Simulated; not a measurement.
# S2Rh4, a composed functional: a self-consistent calculation at fixed positions

Program: an electronic-structure code (development build), plane waves with its own PAW datasets. The cell is a known structure type with other elements put in, at an estimated volume. It was generated, and needn't be a real material.

## Input

Lengths are in Å, energies in eV and positions fractional. Keys for the starting density, mixing and convergence are left out.

```yaml
crystal:
  lattice:
    - [0.0, 3.62166501, 3.62166501]
    - [3.62166501, 0.0, 3.62166501]
    - [3.62166501, 3.62166501, 0.0]
  atoms:
    - { symbol: S, position: [0.0, 0.0, 0.0] }
    - { symbol: S, position: [0.25, 0.25, 0.25] }
    - { symbol: Rh, position: [0.625, 0.625, 0.625], spin: 1.0 }
    - { symbol: Rh, position: [0.125, 0.625, 0.625], spin: -1.0 }
    - { symbol: Rh, position: [0.625, 0.625, 0.125], spin: 1.0 }
    - { symbol: Rh, position: [0.625, 0.125, 0.625], spin: -1.0 }
kpoints:
  mp_grid: { grid: [4, 4, 4], shift: [0, 0, 0] }
magnetization:
  spin_polarized: true
scf:
  occupations: { method: fermi_dirac }
hamiltonian:
  pseudopotentials: { kind: paw }
  xc:
    exchange: pbe
    correlation: pbe
    exx: { coeff: 0.325, omega: 0.273 }
basis:
  ecutwfc: 420
```

## Result

- Free energy: -27421.4401 eV per cell, -4570.2400 eV per atom (its zero depends on the PAW datasets)
- Energy extrapolated to zero smearing: -27421.3909 eV per cell
- Valence electrons: 80
- k-points at the start of the run: 18
- Spin: collinear
- Total spin moment of the cell: about -7.9 μB

Electrons near each atom are the smooth valence density's integral over a sphere (radii in Å: S 1.32, Rh 1.40). The spheres may overlap, only waves up to 11 Å⁻¹ are summed, and the values aren't ionic charges. The spin moments are the program's own, from other spheres that don't overlap.

| Atom | Electrons | Spin moment, μB |
|---|---|---|
| S 1 | 5.06 | -0.61 |
| S 2 | 5.06 | -0.61 |
| Rh 3 | 16.30 | -1.65 |
| Rh 4 | 16.30 | -1.65 |
| Rh 5 | 16.31 | -1.68 |
| Rh 6 | 16.31 | -1.68 |

Long-wave Fourier components of the smooth valence density, as its integral over the cell times exp(-iG·r), in electrons:

| h k l | d, Å | Re | Im |
|---|---|---|---|
| 0 1 0 | 4.182 | -14.8 | 14.8 |
| 1 0 0 | 4.182 | -14.7 | 14.7 |
| 0 0 1 | 4.182 | -14.8 | 14.8 |
| 1 1 1 | 4.182 | -14.7 | -14.7 |
| 0 1 1 | 3.622 | 0.00 | -0.07 |
| 1 -1 0 | 2.561 | 3.71 | 0.00 |
| 0 1 -1 | 2.561 | 3.65 | 0.00 |
| 1 0 -1 | 2.561 | 3.71 | 0.00 |
| 1 2 1 | 2.561 | 3.71 | 0.00 |
| 2 1 1 | 2.561 | 3.86 | 0.00 |
| 1 1 2 | 2.561 | 3.71 | 0.00 |
| 0 2 1 | 2.184 | 11.9 | 11.9 |
| 2 0 1 | 2.184 | 11.8 | 11.8 |
| 1 1 -1 | 2.184 | 11.9 | -11.9 |

This state isn't known to be the ground state.
